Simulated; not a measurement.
# Se4HgIn2, r2SCAN: a self-consistent calculation at fixed positions

Program: an electronic-structure code (development build), plane waves with its own PAW datasets. The cell is strained, with displaced atoms. It was generated, and needn't be a real material. It carries a charge of -2 e.

## Input

Lengths are in Å, energies in eV and positions fractional. Keys for the starting density, mixing and convergence are left out.

```yaml
crystal:
  lattice:
    - [0.272462, 5.717899, 0.157561]
    - [5.601079, 0.272462, 0.005875]
    - [2.930757, 2.833902, -5.725108]
  atoms:
    - { symbol: Se, position: [0.368968, 0.384036, 0.707875] }
    - { symbol: Se, position: [0.557933, 0.048886, 0.295461] }
    - { symbol: Se, position: [0.846183, 0.852791, 0.722034] }
    - { symbol: Se, position: [0.167515, 0.601016, 0.223413] }
    - { symbol: Hg, position: [0.034369, 0.996275, 0.051989] }
    - { symbol: In, position: [0.719606, 0.250171, 0.492651] }
    - { symbol: In, position: [0.515204, 0.520667, 0.974642] }
kpoints:
  mp_grid: { grid: [4, 4, 3], shift: [0.0, 0.0, 0.0] }
magnetization:
  spin_polarized: false
scf:
  occupations: { method: fermi_dirac, width: 0.0424 }
  lower_state_search: "off"
hamiltonian:
  pseudopotentials: { kind: paw }
  xc: r2scan
total_charge: -2
basis:
  ecutwfc: 500
```

## Result

- Free energy: -46944.3141 eV per cell, -6706.3306 eV per atom (its zero depends on the PAW datasets)
- Energy extrapolated to zero smearing: -46944.3089 eV per cell
- Valence electrons: 112
- k-points at the start of the run: 26
- Spin: not polarised

Electrons near each atom are the smooth valence density's integral over a sphere (radii in Å: Se 1.40, Hg 1.40, In 1.40). The spheres may overlap, only waves up to 11 Å⁻¹ are summed, and the values aren't ionic charges.

| Atom | Electrons |
|---|---|
| Se 1 | 15.39 |
| Se 2 | 15.22 |
| Se 3 | 15.44 |
| Se 4 | 15.69 |
| Hg 5 | 18.96 |
| In 6 | 11.96 |
| In 7 | 11.96 |

Long-wave Fourier components of the smooth valence density, as the integral over the cell of the density times exp(-iG·r), in electrons:

| h k l | d, Å | Re | Im |
|---|---|---|---|
| 0 0 1 | 5.800 | 8.38 | -4.33 |
| 1 0 0 | 5.225 | -3.63 | 1.84 |
| 0 1 1 | 5.034 | 2.87 | 4.62 |
| 0 1 0 | 5.026 | 6.45 | -2.80 |
| 1 0 1 | 5.002 | 3.70 | -17.6 |
| 1 1 1 | 4.191 | 13.1 | -11.7 |
| 1 -1 0 | 3.807 | 15.4 | 2.58 |
| 1 1 0 | 3.462 | 18.7 | 39.5 |
| 1 1 2 | 3.336 | 44.4 | -48.9 |
| 1 0 -1 | 3.284 | 18.7 | -10.4 |
| 1 -1 -1 | 3.240 | 21.9 | -42.1 |
| 0 1 2 | 3.181 | 7.39 | -11.7 |
| 0 1 -1 | 3.176 | -0.03 | 19.8 |
| 1 -1 1 | 3.128 | 26.4 | 39.5 |

This state isn't known to be the ground state.
